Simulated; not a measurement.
# Nb2O6Ca2, PBE +U: a self-consistent calculation at fixed positions

Program: an electronic-structure code (development build), plane waves with its own PAW datasets. The cell is a known structure type with other elements put in, at an estimated volume. It was generated, and needn't be a real material.

## Input

Lengths are in Å, energies in eV and positions fractional. Keys for the starting density, mixing and convergence are left out.

```yaml
crystal:
  lattice:
    - [0.0, 4.01978456, 4.01978456]
    - [4.01978456, 0.0, 4.01978456]
    - [4.01978456, 4.01978456, 0.0]
  atoms:
    - { symbol: Nb, position: [0.0, 0.0, 0.0], spin: 1.0 }
    - { symbol: Nb, position: [0.5, 0.5, 0.5], spin: 1.0 }
    - { symbol: O, position: [0.75, 0.25, 0.25] }
    - { symbol: O, position: [0.25, 0.75, 0.75] }
    - { symbol: O, position: [0.25, 0.75, 0.25] }
    - { symbol: O, position: [0.75, 0.25, 0.75] }
    - { symbol: O, position: [0.25, 0.25, 0.75] }
    - { symbol: O, position: [0.75, 0.75, 0.25] }
    - { symbol: Ca, position: [0.25, 0.25, 0.25] }
    - { symbol: Ca, position: [0.75, 0.75, 0.75] }
kpoints:
  mp_grid: { grid: [4, 4, 4], shift: [0.0, 0.0, 0.0] }
magnetization:
  spin_polarized: true
scf:
  occupations: { method: fermi_dirac, width: 0.0108 }
hamiltonian:
  pseudopotentials: { kind: paw }
  xc: pbe
  hubbard:
    sites: [{ species: Nb, l: d, u_eff: 1.3 }]
    projectors: all-electron-ortho-atomic
basis:
  ecutwfc: 420
```

## Result

- Free energy: -16152.3384 eV per cell, -1615.2338 eV per atom (its zero depends on the PAW datasets)
- Energy extrapolated to zero smearing: -16152.3372 eV per cell
- Valence electrons: 82
- k-points at the start of the run: 8
- Spin: collinear
- Total spin moment of the cell: about 0.1 μB

Electrons near each atom are the smooth valence density's integral over a sphere (radii in Å: Nb 1.40, O 0.95, Ca 1.40). The spheres may overlap, only waves up to 11 Å⁻¹ are summed, and the values aren't ionic charges. The spin moments are the program's own, from other spheres that don't overlap.

| Atom | Electrons | Spin moment, μB |
|---|---|---|
| Nb 1 | 12.08 | 0.03 |
| Nb 2 | 12.08 | 0.03 |
| O 3 | 5.75 | 0.00 |
| O 4 | 5.75 | 0.00 |
| O 5 | 5.75 | 0.00 |
| O 6 | 5.75 | 0.00 |
| O 7 | 5.75 | 0.00 |
| O 8 | 5.75 | 0.00 |
| Ca 9 | 8.30 | 0.00 |
| Ca 10 | 8.30 | 0.00 |

Long-wave Fourier components of the smooth valence density, as the integral over the cell of the density times exp(-iG·r), in electrons:

| h k l | d, Å | Re | Im |
|---|---|---|---|
| 0 1 1 | 4.020 | 14.1 | 0.00 |
| 1 0 1 | 4.020 | 14.1 | 0.00 |
| 1 1 0 | 4.020 | 14.1 | 0.00 |
| 1 2 1 | 2.842 | 14.6 | 0.00 |
| 2 1 1 | 2.842 | 14.6 | 0.00 |
| 0 1 -1 | 2.842 | 14.6 | 0.00 |
| 1 0 -1 | 2.842 | 14.6 | 0.00 |
| 1 1 2 | 2.842 | 14.6 | 0.00 |
| 1 -1 0 | 2.842 | 14.6 | 0.00 |
| 0 0 2 | 2.321 | -20.9 | 0.00 |
| 0 2 0 | 2.321 | -20.9 | 0.00 |
| 2 0 0 | 2.321 | -20.9 | 0.00 |
| 2 2 2 | 2.321 | -20.9 | 0.00 |
| 0 2 2 | 2.010 | 33.0 | 0.00 |

This state isn't known to be the ground state.
